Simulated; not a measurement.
# Os4Th2, PBE: a self-consistent calculation at fixed positions

Program: an electronic-structure code (development build), plane waves with its own PAW datasets. The cell is a crystal's, with a point defect. It was generated, and needn't be a real material.

## Input

Lengths are in Å, energies in eV and positions fractional. Keys for the starting density, mixing and convergence are left out.

```yaml
crystal:
  lattice:
    - [-0.031389, 4.003607, 3.938208]
    - [3.9677, 0.034776, 3.872044]
    - [3.954534, 3.924277, 0.047942]
  atoms:
    - { symbol: Os, position: [0.622693, 0.635377, 0.635474] }
    - { symbol: Th, position: [0.165764, 0.62254, 0.607551] }
    - { symbol: Os, position: [0.624842, 0.618028, 0.100332] }
    - { symbol: Os, position: [0.670513, 0.140415, 0.598763] }
    - { symbol: Th, position: [0.980404, 0.011469, 0.991934] }
    - { symbol: Os, position: [0.299046, 0.232963, 0.245309] }
kpoints:
  mp_grid: { grid: [4, 4, 4], shift: [0.5, 0.5, 0.5] }
magnetization:
  spin_polarized: false
scf:
  occupations: { method: fermi_dirac }
  lower_state_search: "off"
hamiltonian:
  pseudopotentials: { kind: paw }
  xc: pbe
basis:
  ecutwfc: 420
```

## Result

- Free energy: -72002.7498 eV per cell, -12000.4583 eV per atom (its zero depends on the PAW datasets)
- Energy extrapolated to zero smearing: -72002.6001 eV per cell
- Valence electrons: 88
- k-points at the start of the run: 32
- Spin: not polarised

Electrons near each atom are the smooth valence density's integral over a sphere (radii in Å: Os 1.40, Th 1.40). The spheres may overlap, only waves up to 11 Å⁻¹ are summed, and the values aren't ionic charges.

| Atom | Electrons |
|---|---|
| Os 1 | 14.95 |
| Th 2 | 9.08 |
| Os 3 | 14.96 |
| Os 4 | 14.89 |
| Th 5 | 8.65 |
| Os 6 | 14.45 |

Long-wave Fourier components of the smooth valence density, as its integral over the cell times exp(-iG·r), in electrons:

| h k l | d, Å | Re | Im |
|---|---|---|---|
| 1 0 0 | 4.611 | -16.7 | 11.1 |
| 1 1 1 | 4.563 | -4.12 | -0.73 |
| 0 1 0 | 4.508 | -6.16 | 0.26 |
| 0 0 1 | 4.488 | -6.39 | 1.65 |
| 0 1 1 | 3.977 | -9.05 | 3.47 |
| 1 0 1 | 3.945 | -7.89 | -1.16 |
| 1 1 0 | 3.880 | 0.45 | -3.68 |
| 1 -1 0 | 2.816 | 16.3 | 0.11 |
| 2 1 1 | 2.807 | 14.9 | -3.36 |
| 1 1 2 | 2.785 | 6.96 | -2.62 |
| 1 0 -1 | 2.783 | 15.6 | -2.95 |
| 1 2 1 | 2.771 | 6.71 | 5.34 |
| 0 1 -1 | 2.727 | 6.48 | 3.02 |
| 1 -1 -1 | 2.408 | 14.8 | 8.42 |

This state isn't known to be the ground state.
